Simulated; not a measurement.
# PdCl6K2, a composed functional: a self-consistent calculation at fixed positions

Program: an electronic-structure code (development build), plane waves with its own PAW datasets. The cell is a known structure type with other elements put in, then strained and with its atoms displaced. It was generated, and needn't be a real material.

## Input

Lengths are in Å, energies in eV and positions fractional. Keys for the starting density, mixing and convergence are left out.

```yaml
crystal:
  lattice:
    - [3.539338, 5.780622, -0.007727]
    - [-3.151809, 5.556882, 0.168426]
    - [-0.137262, 0.072296, 5.302684]
  atoms:
    - { symbol: Pd, position: [0.979004, 0.032841, 0.020926] }
    - { symbol: Cl, position: [0.30863, 0.842251, 0.205277] }
    - { symbol: Cl, position: [0.84253, 0.323075, 0.237388] }
    - { symbol: Cl, position: [0.825274, 0.845905, 0.236971] }
    - { symbol: Cl, position: [0.154099, 0.187302, 0.784548] }
    - { symbol: Cl, position: [0.161536, 0.692507, 0.78932] }
    - { symbol: Cl, position: [0.691436, 0.15228, 0.752236] }
    - { symbol: K, position: [0.326882, 0.338365, 0.28676] }
    - { symbol: K, position: [0.655556, 0.67277, 0.690755] }
kpoints:
  mp_grid: { grid: [3, 3, 4], shift: [0.5, 0.0, 0.0] }
magnetization:
  spin_polarized: false
scf:
  occupations: { method: gaussian, width: 0.02 }
  lower_state_search: "off"
hamiltonian:
  pseudopotentials: { kind: paw }
  xc: { exchange: r2scan, correlation: pbesol }
basis:
  ecutwfc: 500
```

## Result

- Free energy: -16615.1195 eV per cell, -1846.1244 eV per atom (its zero depends on the PAW datasets)
- Energy extrapolated to zero smearing: -16615.1195 eV per cell
- Valence electrons: 78
- k-points at the start of the run: 19
- Spin: not polarised

Electrons near each atom are the smooth valence density's integral over a sphere (radii in Å: Pd 1.40, Cl 1.28, K 1.40). The spheres may overlap, only waves up to 11 Å⁻¹ are summed, and the values aren't ionic charges.

| Atom | Electrons |
|---|---|
| Pd 1 | 18.18 |
| Cl 2 | 6.40 |
| Cl 3 | 6.51 |
| Cl 4 | 6.34 |
| Cl 5 | 6.33 |
| Cl 6 | 6.29 |
| Cl 7 | 6.36 |
| K 8 | 7.82 |
| K 9 | 7.82 |

Long-wave Fourier components of the smooth valence density, as the integral over the cell of the density times exp(-iG·r), in electrons:

| h k l | d, Å | Re | Im |
|---|---|---|---|
| 1 0 0 | 5.928 | 16.2 | 1.92 |
| 1 1 0 | 5.657 | 15.5 | -1.30 |
| 0 1 0 | 5.582 | 15.3 | -3.11 |
| 0 0 1 | 5.295 | 16.1 | -2.27 |
| 1 0 -1 | 4.013 | 19.0 | 0.78 |
| 0 1 1 | 3.962 | 12.3 | -3.87 |
| 1 1 1 | 3.926 | 18.7 | -2.43 |
| 1 0 1 | 3.889 | 13.3 | -3.08 |
| 1 1 -1 | 3.808 | 12.8 | 0.16 |
| 0 1 -1 | 3.732 | 18.3 | -0.91 |
| 2 1 0 | 3.384 | 15.3 | 0.60 |
| 1 -1 0 | 3.336 | 14.5 | 6.28 |
| 1 2 0 | 3.191 | 14.5 | -1.32 |
| 2 0 0 | 2.964 | -5.03 | 2.12 |

This state isn't known to be the ground state.
